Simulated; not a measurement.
# Ca3Ti, r2SCAN: a self-consistent calculation at fixed positions

Program: an electronic-structure code (development build), plane waves with its own PAW datasets. The cell is a known structure type with other elements put in, then strained and with its atoms displaced. It was generated, and needn't be a real material.

## Input

Lengths are in Å, energies in eV and positions fractional. Keys for the starting density, mixing and convergence are left out.

```yaml
crystal:
  lattice:
    - [0.041625, 3.602367, 3.463377]
    - [3.580851, 0.096032, 3.40897]
    - [3.714008, 3.681118, -0.037126]
  atoms:
    - { symbol: Ca, position: [0.1815, 0.251296, 0.253598] }
    - { symbol: Ca, position: [0.69752, 0.734111, 0.795913] }
    - { symbol: Ti, position: [0.487916, 0.558737, 0.454309] }
    - { symbol: Ca, position: [0.976111, 0.02386, 0.957631] }
kpoints:
  mp_grid: { grid: [5, 5, 4], shift: [0.0, 0.0, 0.5] }
magnetization:
  spin_polarized: false
scf:
  occupations: { method: fermi_dirac }
  lower_state_search: "off"
hamiltonian:
  pseudopotentials: { kind: paw }
  xc: r2scan
basis:
  ecutwfc: 500
```

## Result

- Free energy: -7964.9370 eV per cell, -1991.2342 eV per atom (its zero depends on the PAW datasets)
- Energy extrapolated to zero smearing: -7964.8772 eV per cell
- Valence electrons: 42
- k-points at the start of the run: 50
- Spin: not polarised

Electrons near each atom are the smooth valence density's integral over a sphere (radii in Å: Ca 1.40, Ti 1.40). The spheres may overlap, only waves up to 11 Å⁻¹ are summed, and the values aren't ionic charges.

| Atom | Electrons |
|---|---|
| Ca 1 | 8.74 |
| Ca 2 | 8.73 |
| Ti 3 | 10.80 |
| Ca 4 | 8.70 |

Long-wave Fourier components of the smooth valence density, as its integral over the cell times exp(-iG·r), in electrons:

| h k l | d, Å | Re | Im |
|---|---|---|---|
| 0 0 1 | 4.199 | 0.03 | -1.02 |
| 1 1 1 | 4.140 | -3.96 | 1.45 |
| 1 0 0 | 4.083 | -1.34 | 0.65 |
| 0 1 0 | 3.999 | -2.15 | 2.15 |
| 0 1 1 | 3.623 | 1.90 | 1.47 |
| 1 0 1 | 3.591 | 1.29 | 2.71 |
| 1 1 0 | 3.454 | 2.53 | -7.39 |
| 1 1 2 | 2.614 | 19.8 | 5.37 |
| 1 0 -1 | 2.533 | 19.0 | 3.01 |
| 2 1 1 | 2.496 | 17.8 | 7.94 |
| 1 -1 0 | 2.490 | 18.8 | 7.08 |
| 0 1 -1 | 2.482 | 18.1 | -3.77 |
| 1 2 1 | 2.468 | 19.1 | 1.17 |
| 0 1 2 | 2.218 | -3.12 | 0.87 |

This state isn't known to be the ground state.
